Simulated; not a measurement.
# Ir4Si4Ti4, r2SCAN: a self-consistent calculation at fixed positions

Program: an electronic-structure code (development build), plane waves with its own PAW datasets. The cell is a known structure type with other elements put in, then strained and with its atoms displaced. It was generated, and needn't be a real material.

## Input

Lengths are in Å, energies in eV and positions fractional. Keys for the starting density, mixing and convergence are left out.

```yaml
crystal:
  lattice:
    - [6.284305, 0.055219, -0.171747]
    - [0.063022, 7.196427, 0.050763]
    - [-0.102511, 0.026547, 3.856372]
  atoms:
    - { symbol: Ir, position: [0.144804, 0.566209, 0.255454] }
    - { symbol: Ir, position: [0.838466, 0.437517, 0.741048] }
    - { symbol: Ir, position: [0.631224, 0.932804, 0.240021] }
    - { symbol: Ir, position: [0.363122, 0.05005, 0.788541] }
    - { symbol: Si, position: [0.771377, 0.646087, 0.217891] }
    - { symbol: Si, position: [0.222647, 0.372653, 0.749172] }
    - { symbol: Si, position: [0.280438, 0.879841, 0.241582] }
    - { symbol: Si, position: [0.739323, 0.133596, 0.767519] }
    - { symbol: Ti, position: [0.018238, 0.177955, 0.245323] }
    - { symbol: Ti, position: [0.970672, 0.821431, 0.787121] }
    - { symbol: Ti, position: [0.53667, 0.323554, 0.204545] }
    - { symbol: Ti, position: [0.486556, 0.682501, 0.747163] }
kpoints:
  mp_grid: { grid: [3, 3, 5], shift: [0.5, 0.5, 0.5] }
magnetization:
  spin_polarized: false
scf:
  occupations: { method: fermi_dirac }
  lower_state_search: "off"
hamiltonian:
  pseudopotentials: { kind: paw }
  xc: r2scan
basis:
  ecutwfc: 500
```

## Result

- Free energy: -60379.5609 eV per cell, -5031.6301 eV per atom (its zero depends on the PAW datasets)
- Energy extrapolated to zero smearing: -60379.4257 eV per cell
- Valence electrons: 132
- k-points at the start of the run: 23
- Spin: not polarised

Electrons near each atom are the smooth valence density's integral over a sphere (radii in Å: Ir 1.40, Si 1.40, Ti 1.40). The spheres may overlap, only waves up to 11 Å⁻¹ are summed, and the values aren't ionic charges.

| Atom | Electrons |
|---|---|
| Ir 1 | 16.33 |
| Ir 2 | 16.39 |
| Ir 3 | 16.61 |
| Ir 4 | 16.51 |
| Si 5 | 4.33 |
| Si 6 | 3.99 |
| Si 7 | 4.47 |
| Si 8 | 4.17 |
| Ti 9 | 10.90 |
| Ti 10 | 10.95 |
| Ti 11 | 10.92 |
| Ti 12 | 10.99 |

Long-wave Fourier components of the smooth valence density, as its integral over the cell times exp(-iG·r), in electrons:

| h k l | d, Å | Re | Im |
|---|---|---|---|
| 0 1 0 | 7.195 | 0.84 | 2.14 |
| 1 0 0 | 6.277 | -2.62 | 2.85 |
| 1 1 0 | 4.773 | -14.3 | -2.93 |
| 1 -1 0 | 4.688 | -17.0 | -0.74 |
| 0 0 1 | 3.852 | 7.90 | -0.18 |
| 0 2 0 | 3.598 | 11.9 | 1.91 |
| 0 1 1 | 3.417 | -3.04 | -1.17 |
| 0 1 -1 | 3.375 | 11.3 | -0.81 |
| 1 0 -1 | 3.365 | -0.95 | 0.53 |
| 1 0 1 | 3.207 | -4.40 | -1.49 |
| 1 2 0 | 3.146 | -23.5 | -4.72 |
| 2 0 0 | 3.138 | 14.1 | -1.72 |
| 1 -2 0 | 3.097 | 19.5 | 0.50 |
| 1 -1 -1 | 3.052 | -23.3 | -6.19 |

This state isn't known to be the ground state.
